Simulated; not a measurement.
# Co2Li4, a composed functional: a self-consistent calculation at fixed positions

Program: an electronic-structure code (development build), plane waves with its own PAW datasets. The cell is a known structure type with other elements put in, at an estimated volume. It was generated, and needn't be a real material.

## Input

Lengths are in Å, energies in eV and positions fractional. Keys for the starting density, mixing and convergence are left out.

```yaml
crystal:
  lattice:
    - [4.86429568, 0.0, 0.0]
    - [0.0, 4.86429568, 0.0]
    - [0.0, 0.0, 3.29642769]
  atoms:
    - { symbol: Co, position: [0.0, 0.0, 0.0] }
    - { symbol: Co, position: [0.5, 0.5, 0.5] }
    - { symbol: Li, position: [0.30346, 0.30346, 0.0] }
    - { symbol: Li, position: [0.19654, 0.80346, 0.5] }
    - { symbol: Li, position: [0.69654, 0.69654, 0.0] }
    - { symbol: Li, position: [0.80346, 0.19654, 0.5] }
kpoints:
  mp_grid: { grid: [4, 4, 6], shift: [0.5, 0.5, 0.0] }
magnetization:
  spin_polarized: false
scf:
  occupations: { method: cold, width: 0.0181 }
  lower_state_search: "off"
hamiltonian:
  pseudopotentials: { kind: paw }
  xc: { exchange: r2scan, correlation: pbe }
basis:
  ecutwfc: 500
```

## Result

- Free energy: -11073.7017 eV per cell, -1845.6169 eV per atom (its zero depends on the PAW datasets)
- Energy extrapolated to zero smearing: -11073.7017 eV per cell
- Valence electrons: 46
- k-points at the start of the run: 12
- Spin: not polarised

Electrons near each atom are the smooth valence density's integral over a sphere (radii in Å: Co 1.39, Li 1.40). The spheres may overlap, only waves up to 11 Å⁻¹ are summed, and the values aren't ionic charges.

| Atom | Electrons |
|---|---|
| Co 1 | 16.53 |
| Co 2 | 16.53 |
| Li 3 | 3.55 |
| Li 4 | 3.55 |
| Li 5 | 3.55 |
| Li 6 | 3.55 |

Long-wave Fourier components of the smooth valence density, as its integral over the cell times exp(-iG·r), in electrons:

| h k l | d, Å | Re | Im |
|---|---|---|---|
| 1 1 0 | 3.440 | 27.9 | 0.00 |
| 1 -1 0 | 3.440 | 27.9 | 0.00 |
| 0 1 1 | 2.729 | 21.6 | 0.00 |
| 0 1 -1 | 2.729 | 21.6 | 0.00 |
| 1 0 1 | 2.729 | 21.6 | 0.00 |
| 1 0 -1 | 2.729 | 21.6 | 0.00 |
| 0 2 0 | 2.432 | 17.2 | 0.00 |
| 2 0 0 | 2.432 | 17.2 | 0.00 |
| 1 1 1 | 2.380 | -5.76 | 0.00 |
| 1 1 -1 | 2.380 | -5.76 | 0.00 |
| 1 -1 1 | 2.380 | 5.76 | 0.00 |
| 1 -1 -1 | 2.380 | 5.76 | 0.00 |
| 1 2 0 | 2.175 | 3.45 | 0.00 |
| 1 -2 0 | 2.175 | -3.45 | 0.00 |

This state isn't known to be the ground state.
